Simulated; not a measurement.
# CsIPt3TlClO4, r2SCAN: a self-consistent calculation at fixed positions

Program: an electronic-structure code (development build), plane waves with its own PAW datasets. The cell is a stack of two films. It was generated, and needn't be a real material.

## Input

Lengths are in Å, energies in eV and positions fractional. Keys for the starting density, mixing and convergence are left out.

```yaml
crystal:
  lattice:
    - [5.055744, 0.052333, -0.057354]
    - [0.051821, 5.331984, -0.088812]
    - [-0.106108, -0.164317, 9.73072]
  atoms:
    - { symbol: Cs, position: [0.189136, 0.947113, 0.110755] }
    - { symbol: I, position: [0.688705, 0.424949, 0.370892] }
    - { symbol: Pt, position: [0.694503, 0.442252, 0.15597] }
    - { symbol: Pt, position: [0.278646, 0.454614, 0.356408] }
    - { symbol: Pt, position: [0.698039, 0.037838, 0.36127] }
    - { symbol: Tl, position: [0.659362, 0.884166, 0.749746] }
    - { symbol: Cl, position: [0.189888, 0.359531, 0.747556] }
    - { symbol: O, position: [0.448127, 0.353506, 0.857135] }
    - { symbol: O, position: [0.202476, 0.107986, 0.639898] }
    - { symbol: O, position: [0.932992, 0.365004, 0.860002] }
    - { symbol: O, position: [0.232482, 0.618988, 0.64118] }
kpoints:
  mp_grid: { grid: [4, 4, 2], shift: [0.5, 0.5, 0.0] }
magnetization:
  spin_polarized: false
scf:
  occupations: { method: fermi_dirac }
  lower_state_search: "off"
hamiltonian:
  pseudopotentials: { kind: paw }
  xc: r2scan
basis:
  ecutwfc: 500
```

## Result

- Free energy: -65618.9421 eV per cell, -5965.3584 eV per atom (its zero depends on the PAW datasets)
- Energy extrapolated to zero smearing: -65618.8739 eV per cell
- Valence electrons: 124
- k-points at the start of the run: 16
- Spin: not polarised

Electrons near each atom are the smooth valence density's integral over a sphere (radii in Å: Cs 1.40, I 1.40, Pt 1.40, Tl 1.40, Cl 1.28, O 0.95). The spheres may overlap, only waves up to 11 Å⁻¹ are summed, and the values aren't ionic charges.

| Atom | Electrons |
|---|---|
| Cs 1 | 6.69 |
| I 2 | 16.99 |
| Pt 3 | 17.35 |
| Pt 4 | 17.38 |
| Pt 5 | 17.43 |
| Tl 6 | 11.10 |
| Cl 7 | 7.34 |
| O 8 | 5.59 |
| O 9 | 5.55 |
| O 10 | 5.53 |
| O 11 | 5.48 |

Long-wave Fourier components of the smooth valence density, as its integral over the cell times exp(-iG·r), in electrons:

| h k l | d, Å | Re | Im |
|---|---|---|---|
| 0 0 1 | 9.725 | -17.2 | -20.8 |
| 0 1 0 | 5.329 | -23.0 | -23.1 |
| 1 0 0 | 5.054 | -17.1 | 14.2 |
| 0 0 2 | 4.862 | -30.5 | 22.8 |
| 0 1 -1 | 4.740 | 9.63 | -13.6 |
| 0 1 1 | 4.609 | -10.3 | 17.6 |
| 1 0 -1 | 4.525 | -14.7 | -7.73 |
| 1 0 1 | 4.445 | 25.2 | 12.3 |
| 1 1 0 | 3.703 | 7.09 | 7.99 |
| 0 1 -2 | 3.653 | -12.4 | 11.6 |
| 1 -1 0 | 3.632 | 1.11 | 5.05 |
| 1 0 -2 | 3.543 | 19.0 | 3.50 |
| 0 1 2 | 3.534 | 20.4 | -6.30 |
| 1 1 -1 | 3.507 | 0.09 | 5.46 |

This state isn't known to be the ground state.
